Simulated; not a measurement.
# Hg4In4, PBE: a self-consistent calculation at fixed positions

Program: an electronic-structure code (development build), plane waves with its own PAW datasets. The cell is strained, with displaced atoms. It was generated, and needn't be a real material.

## Input

Lengths are in Å, energies in eV and positions fractional. Keys for the starting density, mixing and convergence are left out.

```yaml
crystal:
  lattice:
    - [3.587562, 1.980926, -4.394361]
    - [-3.636667, 6.249106, 0.104878]
    - [1.694156, 1.043583, 4.337752]
  atoms:
    - { symbol: Hg, position: [0.988957, 0.967663, 0.044588] }
    - { symbol: Hg, position: [0.001498, 0.543994, 0.968313] }
    - { symbol: Hg, position: [0.595551, 0.76173, 0.508501] }
    - { symbol: Hg, position: [0.523789, 0.272318, 0.45035] }
    - { symbol: In, position: [0.032974, 0.289193, 0.52825] }
    - { symbol: In, position: [0.065495, 0.712616, 0.501368] }
    - { symbol: In, position: [0.505413, 0.559322, 0.965335] }
    - { symbol: In, position: [0.543972, 0.952696, 0.888323] }
kpoints:
  mp_grid: { grid: [3, 3, 4], shift: [0.5, 0.0, 0.5] }
magnetization:
  spin_polarized: false
scf:
  occupations: { method: fermi_dirac, width: 0.0594 }
  lower_state_search: "off"
hamiltonian:
  pseudopotentials: { kind: paw }
  xc: pbe
basis:
  ecutwfc: 420
```

## Result

- Free energy: -77642.1121 eV per cell, -9705.2640 eV per atom (its zero depends on the PAW datasets)
- Energy extrapolated to zero smearing: -77642.0962 eV per cell
- Valence electrons: 132
- k-points at the start of the run: 18
- Spin: not polarised

Electrons near each atom are the smooth valence density's integral over a sphere (radii in Å: Hg 1.40, In 1.40). The spheres may overlap, only waves up to 11 Å⁻¹ are summed, and the values aren't ionic charges.

| Atom | Electrons |
|---|---|
| Hg 1 | 18.70 |
| Hg 2 | 18.75 |
| Hg 3 | 18.83 |
| Hg 4 | 18.56 |
| In 5 | 11.39 |
| In 6 | 11.63 |
| In 7 | 11.53 |
| In 8 | 11.72 |

Long-wave Fourier components of the smooth valence density, as its integral over the cell times exp(-iG·r), in electrons:

| h k l | d, Å | Re | Im |
|---|---|---|---|
| 0 1 0 | 7.228 | -6.11 | 16.4 |
| 1 0 0 | 5.555 | 2.42 | 10.1 |
| 1 -1 0 | 4.444 | 2.95 | 2.09 |
| 0 0 1 | 4.412 | -2.55 | 4.96 |
| 1 1 0 | 4.366 | -8.59 | 8.29 |
| 1 0 -1 | 4.355 | 24.3 | 1.53 |
| 0 1 1 | 3.791 | -2.69 | 8.30 |
| 1 -1 -1 | 3.779 | 11.4 | 10.1 |
| 0 1 -1 | 3.741 | 9.59 | 13.7 |
| 1 1 -1 | 3.683 | 0.94 | 14.3 |
| 0 2 0 | 3.614 | -4.41 | 3.37 |
| 1 -2 0 | 3.055 | 23.9 | 3.11 |
| 1 2 0 | 3.004 | 16.4 | -7.30 |
| 1 0 1 | 2.951 | 18.3 | -4.35 |

This state isn't known to be the ground state.
